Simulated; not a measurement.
# Au8Sn4K2, a composed functional: a self-consistent calculation at fixed positions

Program: an electronic-structure code (development build), plane waves with its own PAW datasets. The cell is a known structure type with other elements put in, then strained and with its atoms displaced. It was generated, and needn't be a real material.

## Input

Lengths are in Å, energies in eV and positions fractional. Keys for the starting density, mixing and convergence are left out.

```yaml
crystal:
  lattice:
    - [-4.389384, 4.408719, 4.252914]
    - [4.40664, -4.406769, 4.268768]
    - [4.421198, 4.438583, -4.250895]
  atoms:
    - { symbol: Au, position: [0.978348, 0.475058, 0.789623] }
    - { symbol: Au, position: [0.498136, 0.708221, 0.515347] }
    - { symbol: Au, position: [0.68841, 0.197305, 0.204166] }
    - { symbol: Au, position: [0.17869, 0.977773, 0.49996] }
    - { symbol: Au, position: [0.52159, 0.317713, 0.50851] }
    - { symbol: Au, position: [0.017728, 0.523558, 0.199324] }
    - { symbol: Au, position: [0.831882, 0.028643, 0.505633] }
    - { symbol: Au, position: [0.309166, 0.821172, 0.786689] }
    - { symbol: Sn, position: [0.633807, 0.131822, 0.778012] }
    - { symbol: Sn, position: [0.138166, 0.337762, 0.488462] }
    - { symbol: Sn, position: [0.343209, 0.850556, 0.194192] }
    - { symbol: Sn, position: [0.872079, 0.660716, 0.513551] }
    - { symbol: K, position: [0.247839, 0.252635, 0.984435] }
    - { symbol: K, position: [0.748517, 0.740397, 0.008388] }
kpoints:
  mp_grid: { grid: [3, 3, 3], shift: [0.0, 0.0, 0.0] }
magnetization:
  spin_polarized: false
scf:
  occupations: { method: methfessel_paxton, width: 0.0171 }
  lower_state_search: "off"
hamiltonian:
  pseudopotentials: { kind: paw }
  xc: { exchange: b88, correlation: lyp }
basis:
  ecutwfc: 420
```

## Result

- Free energy: -132660.3053 eV per cell, -9475.7361 eV per atom (its zero depends on the PAW datasets)
- Energy extrapolated to zero smearing: -132660.3053 eV per cell
- Valence electrons: 226
- k-points at the start of the run: 14
- Spin: not polarised

Electrons near each atom are the smooth valence density's integral over a sphere (radii in Å: Au 1.40, Sn 1.40, K 1.40). The spheres may overlap, only waves up to 11 Å⁻¹ are summed, and the values aren't ionic charges.

| Atom | Electrons |
|---|---|
| Au 1 | 17.87 |
| Au 2 | 17.86 |
| Au 3 | 17.84 |
| Au 4 | 17.94 |
| Au 5 | 17.85 |
| Au 6 | 17.86 |
| Au 7 | 17.92 |
| Au 8 | 17.90 |
| Sn 9 | 12.29 |
| Sn 10 | 12.26 |
| Sn 11 | 12.22 |
| Sn 12 | 12.28 |
| K 13 | 7.86 |
| K 14 | 7.86 |

Long-wave Fourier components of the smooth valence density, as its integral over the cell times exp(-iG·r), in electrons:

| h k l | d, Å | Re | Im |
|---|---|---|---|
| 0 0 1 | 6.272 | -52.0 | 4.73 |
| 1 -1 0 | 6.227 | -50.0 | -3.25 |
| 0 1 0 | 6.144 | 3.31 | 0.13 |
| 1 0 0 | 6.139 | 4.47 | 0.31 |
| 0 1 -1 | 6.136 | -3.65 | -1.84 |
| 1 0 -1 | 6.119 | -2.81 | 1.24 |
| 1 -1 1 | 4.424 | -32.7 | -0.59 |
| 1 -1 -1 | 4.414 | -31.3 | -0.72 |
| 1 1 -1 | 4.261 | -31.7 | 3.16 |
| 1 0 1 | 3.599 | 9.96 | -4.23 |
| 0 1 1 | 3.597 | -17.1 | 2.58 |
| 0 1 -2 | 3.593 | 8.41 | -0.10 |
| 1 0 -2 | 3.587 | -13.8 | -2.87 |
| 1 -2 1 | 3.581 | -14.6 | -4.42 |

This state isn't known to be the ground state.
